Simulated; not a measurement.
# ErRh3B2, PBE: a self-consistent calculation at fixed positions

Program: an electronic-structure code (development build), plane waves with its own PAW datasets. The cell is strained, with displaced atoms. It was generated, and needn't be a real material.

## Input

Lengths are in Å, energies in eV and positions fractional. Keys for the starting density, mixing and convergence are left out.

```yaml
crystal:
  lattice:
    - [2.72606, 4.722752, 0.006407]
    - [2.748228, -4.735593, -0.000151]
    - [0.015715, -0.002241, -3.168865]
  atoms:
    - { symbol: Er, position: [0.004075, 0.997965, 0.988977] }
    - { symbol: Rh, position: [0.496681, 0.494719, 0.494552] }
    - { symbol: Rh, position: [0.504559, 0.004176, 0.508255] }
    - { symbol: Rh, position: [0.0134, 0.514907, 0.490737] }
    - { symbol: B, position: [0.349598, 0.675233, 0.982765] }
    - { symbol: B, position: [0.665146, 0.331124, 0.997595] }
kpoints:
  mp_grid: { grid: [4, 4, 6], shift: [0.0, 0.5, 0.0] }
magnetization:
  spin_polarized: false
scf:
  occupations: { method: fermi_dirac }
  lower_state_search: "off"
hamiltonian:
  pseudopotentials: { kind: paw }
  xc: pbe
basis:
  ecutwfc: 420
```

## Result

- Free energy: -31610.3855 eV per cell, -5268.3976 eV per atom (its zero depends on the PAW datasets)
- Energy extrapolated to zero smearing: -31610.0641 eV per cell
- Valence electrons: 79
- k-points at the start of the run: 48
- Spin: not polarised

Electrons near each atom are the smooth valence density's integral over a sphere (radii in Å: Er 1.40, Rh 1.40, B 1.15). The spheres may overlap, only waves up to 11 Å⁻¹ are summed, and the values aren't ionic charges.

| Atom | Electrons |
|---|---|
| Er 1 | 20.01 |
| Rh 2 | 16.56 |
| Rh 3 | 16.57 |
| Rh 4 | 16.50 |
| B 5 | 2.92 |
| B 6 | 2.87 |

Long-wave Fourier components of the smooth valence density, as its integral over the cell times exp(-iG·r), in electrons:

| h k l | d, Å | Re | Im |
|---|---|---|---|
| 0 1 0 | 4.747 | 2.19 | 0.75 |
| 1 -1 0 | 4.729 | 2.07 | -0.91 |
| 1 0 0 | 4.728 | 1.76 | -1.43 |
| 0 0 1 | 3.169 | -15.5 | 0.79 |
| 1 -2 0 | 2.738 | 5.84 | 0.50 |
| 1 1 0 | 2.737 | 6.04 | 2.50 |
| 2 -1 0 | 2.727 | 5.86 | -0.68 |
| 0 1 1 | 2.641 | 21.7 | 2.10 |
| 1 0 1 | 2.635 | 21.6 | 0.55 |
| 1 -1 -1 | 2.634 | 21.7 | -0.88 |
| 1 -1 1 | 2.631 | 21.6 | 0.28 |
| 0 1 -1 | 2.631 | 21.7 | -2.37 |
| 1 0 -1 | 2.629 | 21.5 | 0.33 |
| 0 2 0 | 2.374 | 36.3 | -1.12 |

This state isn't known to be the ground state.
